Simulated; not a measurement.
# AuBi, r2SCAN: a self-consistent calculation at fixed positions

Program: an electronic-structure code (development build), plane waves with its own PAW datasets. The cell is a known structure type with other elements put in, then strained and with its atoms displaced. It was generated, and needn't be a real material.

## Input

Lengths are in Å, energies in eV and positions fractional. Keys for the starting density, mixing and convergence are left out.

```yaml
crystal:
  lattice:
    - [3.648986, 0.02869, -0.015714]
    - [0.02869, 3.545252, -0.019342]
    - [-0.015714, -0.019342, 3.361738]
  atoms:
    - { symbol: Au, position: [0.188207, 0.933587, 0.958689] }
    - { symbol: Bi, position: [0.491803, 0.454532, 0.469337] }
kpoints:
  mp_grid: { grid: [5, 5, 5], shift: [0.5, 0.5, 0.0] }
magnetization:
  spin_polarized: false
scf:
  occupations: { method: gaussian, width: 0.193 }
  lower_state_search: "off"
hamiltonian:
  pseudopotentials: { kind: paw }
  xc: r2scan
basis:
  ecutwfc: 500
```

## Result

- Free energy: -25573.2877 eV per cell, -12786.6438 eV per atom (its zero depends on the PAW datasets)
- Energy extrapolated to zero smearing: -25573.2789 eV per cell
- Valence electrons: 34
- k-points at the start of the run: 63
- Spin: not polarised

Electrons near each atom are the smooth valence density's integral over a sphere (radii in Å: Au 1.40, Bi 1.40). The spheres may overlap, only waves up to 11 Å⁻¹ are summed, and the values aren't ionic charges.

| Atom | Electrons |
|---|---|
| Au 1 | 18.10 |
| Bi 2 | 13.03 |

Long-wave Fourier components of the smooth valence density, as its integral over the cell times exp(-iG·r), in electrons:

| h k l | d, Å | Re | Im |
|---|---|---|---|
| 1 0 0 | 3.648 | -4.32 | -13.0 |
| 0 1 0 | 3.545 | 3.32 | 2.80 |
| 0 0 1 | 3.361 | 3.78 | 1.61 |
| 1 1 0 | 2.563 | 13.4 | -4.82 |
| 1 -1 0 | 2.522 | 5.84 | -11.3 |
| 1 0 -1 | 2.483 | 7.36 | -10.5 |
| 1 0 1 | 2.461 | 11.7 | -6.17 |
| 0 1 -1 | 2.453 | 15.5 | 2.08 |
| 0 1 1 | 2.426 | 12.6 | 8.66 |
| 1 1 -1 | 2.052 | -0.79 | -6.92 |
| 1 1 1 | 2.024 | 2.36 | -5.74 |
| 1 -1 1 | 2.019 | -2.88 | -6.75 |
| 1 -1 -1 | 2.016 | -6.11 | -4.94 |
| 2 0 0 | 1.824 | -0.66 | -3.72 |

This state isn't known to be the ground state.
